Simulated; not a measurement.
# Cu6P2S8, PBE: a self-consistent calculation at fixed positions

Program: an electronic-structure code (development build), plane waves with its own PAW datasets. The cell is a crystal's, with a point defect. It was generated, and needn't be a real material.

## Input

Lengths are in Å, energies in eV and positions fractional. Keys for the starting density, mixing and convergence are left out.

```yaml
crystal:
  lattice:
    - [7.268134, -0.0428, -0.020606]
    - [-0.037258, 6.396891, 0.032492]
    - [-0.01719, 0.031138, 6.098847]
  atoms:
    - { symbol: Cu, position: [0.763424, 0.189612, 0.092173] }
    - { symbol: Cu, position: [0.765699, 0.866121, 0.58196] }
    - { symbol: Cu, position: [0.265908, 0.140328, 0.087766] }
    - { symbol: Cu, position: [0.257849, 0.830899, 0.608881] }
    - { symbol: P, position: [0.97167, 0.358518, 0.605194] }
    - { symbol: P, position: [0.515081, 0.664676, 0.068205] }
    - { symbol: Cu, position: [0.971348, 0.611639, 0.078601] }
    - { symbol: S, position: [0.494339, 0.350953, 0.588941] }
    - { symbol: S, position: [0.973132, 0.363471, 0.283548] }
    - { symbol: S, position: [0.503588, 0.662253, 0.788265] }
    - { symbol: S, position: [0.998059, 0.62782, 0.726297] }
    - { symbol: Cu, position: [0.503722, 0.36304, 0.234851] }
    - { symbol: S, position: [0.713245, 0.809071, 0.232135] }
    - { symbol: S, position: [0.763023, 0.194101, 0.719932] }
    - { symbol: S, position: [0.279902, 0.816422, 0.191175] }
    - { symbol: S, position: [0.25725, 0.165802, 0.713914] }
kpoints:
  mp_grid: { grid: [3, 3, 3], shift: [0.0, 0.5, 0.5] }
magnetization:
  spin_polarized: false
scf:
  occupations: { method: fermi_dirac }
  lower_state_search: "off"
hamiltonian:
  pseudopotentials: { kind: paw }
  xc: pbe
basis:
  ecutwfc: 420
```

## Result

- Free energy: -48474.3976 eV per cell, -3029.6499 eV per atom (its zero depends on the PAW datasets)
- Energy extrapolated to zero smearing: -48474.3611 eV per cell
- Valence electrons: 172
- k-points at the start of the run: 14
- Spin: not polarised

Electrons near each atom are the smooth valence density's integral over a sphere (radii in Å: Cu 1.40, P 1.39, S 1.32). The spheres may overlap, only waves up to 11 Å⁻¹ are summed, and the values aren't ionic charges.

| Atom | Electrons |
|---|---|
| Cu 1 | 18.61 |
| Cu 2 | 18.63 |
| Cu 3 | 18.59 |
| Cu 4 | 18.54 |
| P 5 | 5.82 |
| P 6 | 6.18 |
| Cu 7 | 18.96 |
| S 8 | 5.51 |
| S 9 | 5.88 |
| S 10 | 6.04 |
| S 11 | 5.83 |
| Cu 12 | 18.88 |
| S 13 | 5.66 |
| S 14 | 5.72 |
| S 15 | 5.52 |
| S 16 | 5.40 |

Long-wave Fourier components of the smooth valence density, as the integral over the cell of the density times exp(-iG·r), in electrons:

| h k l | d, Å | Re | Im |
|---|---|---|---|
| 1 0 0 | 7.268 | -1.87 | 5.48 |
| 0 1 0 | 6.396 | 4.52 | -2.79 |
| 0 0 1 | 6.098 | 14.1 | -16.9 |
| 1 -1 0 | 4.830 | -7.57 | -22.5 |
| 1 1 0 | 4.774 | 0.46 | 10.7 |
| 1 0 -1 | 4.684 | 1.90 | -8.33 |
| 1 0 1 | 4.659 | 12.3 | 8.04 |
| 0 1 1 | 4.436 | -39.9 | -11.5 |
| 0 1 -1 | 4.392 | 17.1 | -41.0 |
| 1 -1 -1 | 3.807 | 6.52 | -10.3 |
| 1 1 1 | 3.766 | 0.22 | -3.26 |
| 1 -1 1 | 3.765 | -24.5 | -19.1 |
| 1 1 -1 | 3.752 | -17.2 | -2.76 |
| 2 0 0 | 3.634 | -26.4 | 17.5 |

This state isn't known to be the ground state.
